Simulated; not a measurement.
# Ag2Ir2, r2SCAN +U with spin-orbit coupling: a self-consistent calculation at fixed positions

Program: an electronic-structure code (development build), plane waves with its own PAW datasets. The cell is a known structure type with other elements put in, at an estimated volume. It was generated, and needn't be a real material.

## Input

Lengths are in Å, energies in eV and positions fractional. Keys for the starting density, mixing and convergence are left out.

```yaml
crystal:
  lattice:
    - [4.10958, 0.0, 0.0]
    - [0.0, 4.10958, 0.0]
    - [0.0, 0.0, 3.883579]
  atoms:
    - { symbol: Ag, position: [0.0, 0.5, 0.5] }
    - { symbol: Ag, position: [0.5, 0.0, 0.5] }
    - { symbol: Ir, position: [0.0, 0.0, 0.0] }
    - { symbol: Ir, position: [0.5, 0.5, 0.0] }
kpoints:
  mp_grid: { grid: [5, 5, 5], shift: [0.0, 0.0, 0.5] }
magnetization:
  noncollinear: true
  spin_orbit: true
scf:
  occupations: { method: fermi_dirac }
hamiltonian:
  pseudopotentials: { kind: paw_fr }
  xc: r2scan
  hubbard:
    projectors: all-electron-ortho-atomic
    sites: [{ species: Ag, l: d, u_eff: 3.22 }]
basis:
  ecutwfc: 500
```

## Result

- Free energy: -39037.0321 eV per cell, -9759.2580 eV per atom (its zero depends on the PAW datasets)
- Energy extrapolated to zero smearing: -39036.9370 eV per cell
- Valence electrons: 72
- k-points at the start of the run: 18
- Spin: spinor wavefunctions, with every site's spin moment under 0.01 μB

Electrons near each atom are the smooth valence density's integral over a sphere (radii in Å: Ag 1.40, Ir 1.40). The spheres may overlap, only waves up to 11 Å⁻¹ are summed, and the values aren't ionic charges.

| Atom | Electrons |
|---|---|
| Ag 1 | 18.27 |
| Ag 2 | 18.27 |
| Ir 3 | 15.76 |
| Ir 4 | 15.76 |

Eigenvalues of the Hubbard occupation matrices (spin and orbital together):

- Ag 1 4d: 0.97 0.97 0.97 0.97 0.98 0.98 0.99 0.99 0.99 0.99
- Ag 2 4d: 0.97 0.97 0.97 0.97 0.98 0.98 0.99 0.99 0.99 0.99

Long-wave Fourier components of the smooth valence density, as its integral over the cell times exp(-iG·r), in electrons:

| h k l | d, Å | Re | Im |
|---|---|---|---|
| 0 0 1 | 3.884 | -5.07 | 0.00 |
| 1 1 0 | 2.906 | -5.47 | 0.00 |
| 1 -1 0 | 2.906 | -5.47 | 0.00 |
| 1 1 1 | 2.327 | 34.7 | 0.00 |
| 1 1 -1 | 2.327 | 34.7 | 0.00 |
| 1 -1 1 | 2.327 | 34.7 | 0.00 |
| 1 -1 -1 | 2.327 | 34.7 | 0.00 |
| 0 2 0 | 2.055 | 29.4 | 0.00 |
| 2 0 0 | 2.055 | 29.4 | 0.00 |
| 0 0 2 | 1.942 | 26.8 | 0.00 |
| 0 2 1 | 1.816 | -5.05 | 0.00 |
| 0 2 -1 | 1.816 | -5.05 | 0.00 |
| 2 0 1 | 1.816 | -5.05 | 0.00 |
| 2 0 -1 | 1.816 | -5.05 | 0.00 |

A later search on this cell and these settings reached a state 12 meV per atom lower, so the state above isn't the ground state.
